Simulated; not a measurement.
# CuRh6SBa2, a composed functional: a self-consistent calculation at fixed positions

Program: an electronic-structure code (development build), plane waves with its own PAW datasets. The cell is a known structure type with other elements put in, at an estimated volume. It was generated, and needn't be a real material.

## Input

Lengths are in Å, energies in eV and positions fractional. Keys for the starting density, mixing and convergence are left out.

```yaml
crystal:
  lattice:
    - [0.0, 5.809345, 0.0]
    - [5.809345, 0.0, 0.0]
    - [2.904672, 2.904672, -4.490622]
  atoms:
    - { symbol: Cu, position: [0.0, 0.0, 0.0] }
    - { symbol: Rh, position: [0.244, 0.263, 0.0] }
    - { symbol: Rh, position: [0.263, 0.756, 0.0] }
    - { symbol: Rh, position: [0.756, 0.737, 0.0] }
    - { symbol: Rh, position: [0.737, 0.244, 0.0] }
    - { symbol: S, position: [0.5, 0.5, 0.0] }
    - { symbol: Rh, position: [0.281, 0.281, 0.438] }
    - { symbol: Rh, position: [0.719, 0.719, 0.562] }
    - { symbol: Ba, position: [0.75, 0.25, 0.5] }
    - { symbol: Ba, position: [0.25, 0.75, 0.5] }
kpoints:
  mp_grid: { grid: [4, 4, 4], shift: [0.0, 0.0, 0.0] }
magnetization:
  spin_polarized: false
scf:
  occupations: { method: fermi_dirac }
  lower_state_search: "off"
hamiltonian:
  pseudopotentials: { kind: paw }
  xc: { exchange: r2scan, correlation: pbesol }
basis:
  ecutwfc: 500
```

## Result

- Free energy: -58026.2351 eV per cell, -5802.6235 eV per atom (its zero depends on the PAW datasets)
- Energy extrapolated to zero smearing: -58026.1394 eV per cell
- Valence electrons: 147
- k-points at the start of the run: 14
- Spin: not polarised

Electrons near each atom are the smooth valence density's integral over a sphere (radii in Å: Cu 1.40, Rh 1.40, S 1.32, Ba 1.40). The spheres may overlap, only waves up to 11 Å⁻¹ are summed, and the values aren't ionic charges.

| Atom | Electrons |
|---|---|
| Cu 1 | 20.68 |
| Rh 2 | 17.03 |
| Rh 3 | 17.03 |
| Rh 4 | 17.03 |
| Rh 5 | 17.03 |
| S 6 | 8.44 |
| Rh 7 | 16.90 |
| Rh 8 | 16.90 |
| Ba 9 | 7.69 |
| Ba 10 | 7.69 |

Long-wave Fourier components of the smooth valence density, as its integral over the cell times exp(-iG·r), in electrons:

| h k l | d, Å | Re | Im |
|---|---|---|---|
| 0 1 1 | 4.878 | 5.93 | 0.00 |
| 1 0 1 | 4.878 | 5.93 | 0.00 |
| 0 1 0 | 4.878 | 5.93 | 0.00 |
| 1 0 0 | 4.878 | 5.93 | 0.00 |
| 0 0 1 | 4.491 | 38.3 | 0.00 |
| 1 1 1 | 4.108 | 35.4 | 0.00 |
| 1 -1 0 | 4.108 | 35.4 | 0.00 |
| 1 1 2 | 3.031 | 3.92 | 0.00 |
| 1 -1 1 | 3.031 | 3.92 | 0.00 |
| 1 -1 -1 | 3.031 | 3.92 | 0.00 |
| 1 1 0 | 3.031 | 3.92 | 0.00 |
| 0 2 1 | 2.905 | 2.49 | 0.00 |
| 2 0 1 | 2.905 | 2.49 | 0.00 |
| 0 1 2 | 2.661 | 21.6 | 0.00 |

This state isn't known to be the ground state.
